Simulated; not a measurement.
# Sn2Br2PtLi2, r2SCAN: a self-consistent calculation at fixed positions

Program: an electronic-structure code (development build), plane waves with its own PAW datasets. The cell is a stack of two films. It was generated, and needn't be a real material.

## Input

Lengths are in Å, energies in eV and positions fractional. Keys for the starting density, mixing and convergence are left out.

```yaml
crystal:
  lattice:
    - [5.738639, 0.007357, -0.006308]
    - [-1.633619, -4.008086, 0.025592]
    - [-0.008311, -0.045309, 7.533076]
  atoms:
    - { symbol: Sn, position: [0.975801, 0.548674, 0.55504] }
    - { symbol: Sn, position: [0.543254, 0.348066, 0.151706] }
    - { symbol: Br, position: [0.445409, 0.769339, 0.557162] }
    - { symbol: Br, position: [0.077884, 0.020749, 0.204412] }
    - { symbol: Pt, position: [0.311819, 0.284861, 0.769113] }
    - { symbol: Li, position: [0.214817, 0.726104, 0.989909] }
    - { symbol: Li, position: [0.630206, 0.86683, 0.794264] }
kpoints:
  mp_grid: { grid: [4, 5, 3], shift: [0.0, 0.5, 0.5] }
magnetization:
  spin_polarized: false
scf:
  occupations: { method: fermi_dirac }
  lower_state_search: "off"
hamiltonian:
  pseudopotentials: { kind: paw }
  xc: r2scan
basis:
  ecutwfc: 500
```

## Result

- Free energy: -30610.3942 eV per cell, -4372.9135 eV per atom (its zero depends on the PAW datasets)
- Energy extrapolated to zero smearing: -30610.3379 eV per cell
- Valence electrons: 66
- k-points at the start of the run: 31
- Spin: not polarised

Electrons near each atom are the smooth valence density's integral over a sphere (radii in Å: Sn 1.40, Br 1.40, Pt 1.40, Li 1.40). The spheres may overlap, only waves up to 11 Å⁻¹ are summed, and the values aren't ionic charges.

| Atom | Electrons |
|---|---|
| Sn 1 | 12.08 |
| Sn 2 | 12.11 |
| Br 3 | 6.34 |
| Br 4 | 6.17 |
| Pt 5 | 16.92 |
| Li 6 | 2.76 |
| Li 7 | 3.17 |

Long-wave Fourier components of the smooth valence density, as its integral over the cell times exp(-iG·r), in electrons:

| h k l | d, Å | Re | Im |
|---|---|---|---|
| 0 0 1 | 7.533 | -3.08 | 9.54 |
| 1 0 0 | 5.311 | -6.99 | -14.2 |
| 1 0 1 | 4.346 | 0.90 | -2.86 |
| 1 0 -1 | 4.336 | -22.8 | -2.02 |
| 1 -1 0 | 4.010 | 8.00 | -11.8 |
| 0 1 0 | 4.006 | -12.3 | -11.0 |
| 0 0 2 | 3.766 | -8.54 | -15.3 |
| 1 -1 -1 | 3.555 | 19.6 | -7.56 |
| 0 1 1 | 3.554 | 7.32 | -13.1 |
| 1 -1 1 | 3.525 | 3.68 | -1.38 |
| 0 1 -1 | 3.519 | 3.76 | -6.14 |
| 1 0 2 | 3.076 | 13.7 | 8.72 |
| 1 0 -2 | 3.069 | 6.55 | 6.63 |
| 0 1 2 | 2.760 | -6.41 | 23.0 |

This state isn't known to be the ground state.
